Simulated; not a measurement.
# CH2I, a composed functional: a self-consistent calculation at fixed positions

Program: an electronic-structure code (development build), plane waves with its own PAW datasets. The system is an isolated atom, molecule or cluster in a periodic box.

## Input

Lengths are in Å, energies in eV and positions fractional. Keys for the starting density, mixing and convergence are left out.

```yaml
crystal:
  lattice:
    - [10.581107, 0.0, 0.0]
    - [0.0, 11.370525, 0.0]
    - [0.0, 0.0, 10.864144]
  atoms:
    - { symbol: C, position: [0.510048471, 0.45570472, 0.481638343], spin: 1.0 }
    - { symbol: H, position: [0.541094586, 0.499896095, 0.40334451], spin: 0.0 }
    - { symbol: I, position: [0.415923584, 0.582882111, 0.59665549], spin: 0.0 }
    - { symbol: H, position: [0.584076416, 0.417117889, 0.534784743], spin: 0.0 }
kpoints:
  mp_grid: { grid: [1, 1, 1], shift: [0, 0, 0] }
magnetization:
  spin_polarized: true
scf:
  occupations: { method: gaussian, width: 0.0105 }
hamiltonian:
  pseudopotentials: { kind: paw }
  xc: { preset: r2scan0, exx: 0.199 }
basis:
  ecutwfc: 500
```

## Result

- Free energy: -7809.4824 eV per cell, -1952.3706 eV per atom (its zero depends on the PAW datasets)
- Valence electrons: 23
- k-points at the start of the run: 1
- Spin: collinear
- Total spin moment of the cell: about 1.0 μB

Electrons near each atom are the smooth valence density's integral over a sphere (radii in Å: C 1.06, H 0.66, I 1.40). The spheres may overlap, only waves up to 11 Å⁻¹ are summed, and the values aren't ionic charges. The spin moments are the program's own, from other spheres that don't overlap.

| Atom | Electrons | Spin moment, μB |
|---|---|---|
| C 1 | 4.02 | 0.16 |
| H 2 | 0.94 | 0.00 |
| I 3 | 15.10 | 0.03 |
| H 4 | 0.90 | 0.00 |

Long-wave Fourier components of the smooth valence density, as its integral over the cell times exp(-iG·r), in electrons:

| h k l | d, Å | Re | Im |
|---|---|---|---|
| 0 1 0 | 11.370 | -19.6 | 6.59 |
| 0 0 1 | 10.864 | -18.8 | 8.51 |
| 1 0 0 | 10.581 | -19.5 | -7.28 |
| 0 1 1 | 7.855 | 11.7 | -11.9 |
| 0 1 -1 | 7.855 | 20.5 | 2.05 |
| 1 1 0 | 7.746 | 20.8 | 0.72 |
| 1 -1 0 | 7.746 | 12.6 | 11.3 |
| 1 0 1 | 7.580 | 20.6 | -1.30 |
| 1 0 -1 | 7.580 | 11.6 | 12.5 |
| 1 1 1 | 6.307 | -17.2 | 7.08 |
| 1 1 -1 | 6.307 | -17.0 | -8.44 |
| 1 -1 1 | 6.307 | -17.9 | -4.99 |
| 1 -1 -1 | 6.307 | -3.04 | -12.1 |
| 0 2 0 | 5.685 | 11.5 | -9.90 |

This state isn't known to be the ground state.
